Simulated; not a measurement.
# Pr2Nd2Se6, PBE: a self-consistent calculation at fixed positions

Program: an electronic-structure code (development build), plane waves with its own PAW datasets. The cell is a known structure type with other elements put in, then strained and with its atoms displaced. It was generated, and needn't be a real material.

## Input

Lengths are in Å, energies in eV and positions fractional. Keys for the starting density, mixing and convergence are left out.

```yaml
crystal:
  lattice:
    - [3.872261, 0.0046, 0.035899]
    - [1.928668, -6.526392, 0.097884]
    - [-0.08842, 0.121354, -10.010855]
  atoms:
    - { symbol: Pr, position: [0.714245, 0.488745, 0.741302] }
    - { symbol: Pr, position: [0.247307, 0.48862, 0.245048] }
    - { symbol: Nd, position: [0.084407, 0.00319, 0.006366] }
    - { symbol: Nd, position: [0.979772, 0.068659, 0.50153] }
    - { symbol: Se, position: [0.306241, 0.294648, 0.947153] }
    - { symbol: Se, position: [0.666691, 0.71331, 0.460319] }
    - { symbol: Se, position: [0.649688, 0.670612, 0.052936] }
    - { symbol: Se, position: [0.380991, 0.299321, 0.556731] }
    - { symbol: Se, position: [0.098896, 0.837015, 0.754661] }
    - { symbol: Se, position: [0.843215, 0.200197, 0.227928] }
kpoints:
  mp_grid: { grid: [5, 3, 2], shift: [0.5, 0.0, 0.0] }
magnetization:
  spin_polarized: false
scf:
  occupations: { method: fermi_dirac }
  lower_state_search: "off"
hamiltonian:
  pseudopotentials: { kind: paw }
  xc: pbe
basis:
  ecutwfc: 420
```

## Result

- Free energy: -61356.1773 eV per cell, -6135.6177 eV per atom (its zero depends on the PAW datasets)
- Energy extrapolated to zero smearing: -61355.1365 eV per cell
- Valence electrons: 150
- k-points at the start of the run: 16
- Spin: not polarised

Electrons near each atom are the smooth valence density's integral over a sphere (radii in Å: Pr 1.40, Nd 1.40, Se 1.40). The spheres may overlap, only waves up to 11 Å⁻¹ are summed, and the values aren't ionic charges.

| Atom | Electrons |
|---|---|
| Pr 1 | 10.44 |
| Pr 2 | 10.48 |
| Nd 3 | 11.81 |
| Nd 4 | 11.78 |
| Se 5 | 15.22 |
| Se 6 | 15.00 |
| Se 7 | 15.12 |
| Se 8 | 15.44 |
| Se 9 | 15.12 |
| Se 10 | 15.35 |

Long-wave Fourier components of the smooth valence density, as its integral over the cell times exp(-iG·r), in electrons:

| h k l | d, Å | Re | Im |
|---|---|---|---|
| 0 0 1 | 10.007 | 2.05 | 1.32 |
| 0 1 0 | 6.527 | -5.64 | -8.80 |
| 0 1 -1 | 5.529 | 7.94 | -2.04 |
| 0 1 1 | 5.407 | -9.67 | 3.90 |
| 0 0 2 | 5.004 | 19.4 | -8.02 |
| 0 1 -2 | 4.019 | 12.4 | -3.70 |
| 0 1 2 | 3.925 | 4.81 | 1.49 |
| 1 0 0 | 3.715 | 3.78 | 0.51 |
| 1 1 0 | 3.709 | 10.1 | -6.20 |
| 1 1 -1 | 3.506 | 6.74 | -8.19 |
| 1 0 -1 | 3.494 | -11.9 | -9.06 |
| 1 0 1 | 3.471 | 19.4 | -7.54 |
| 1 1 1 | 3.451 | -6.33 | -6.34 |
| 0 0 3 | 3.336 | -6.90 | 0.81 |

This state isn't known to be the ground state.
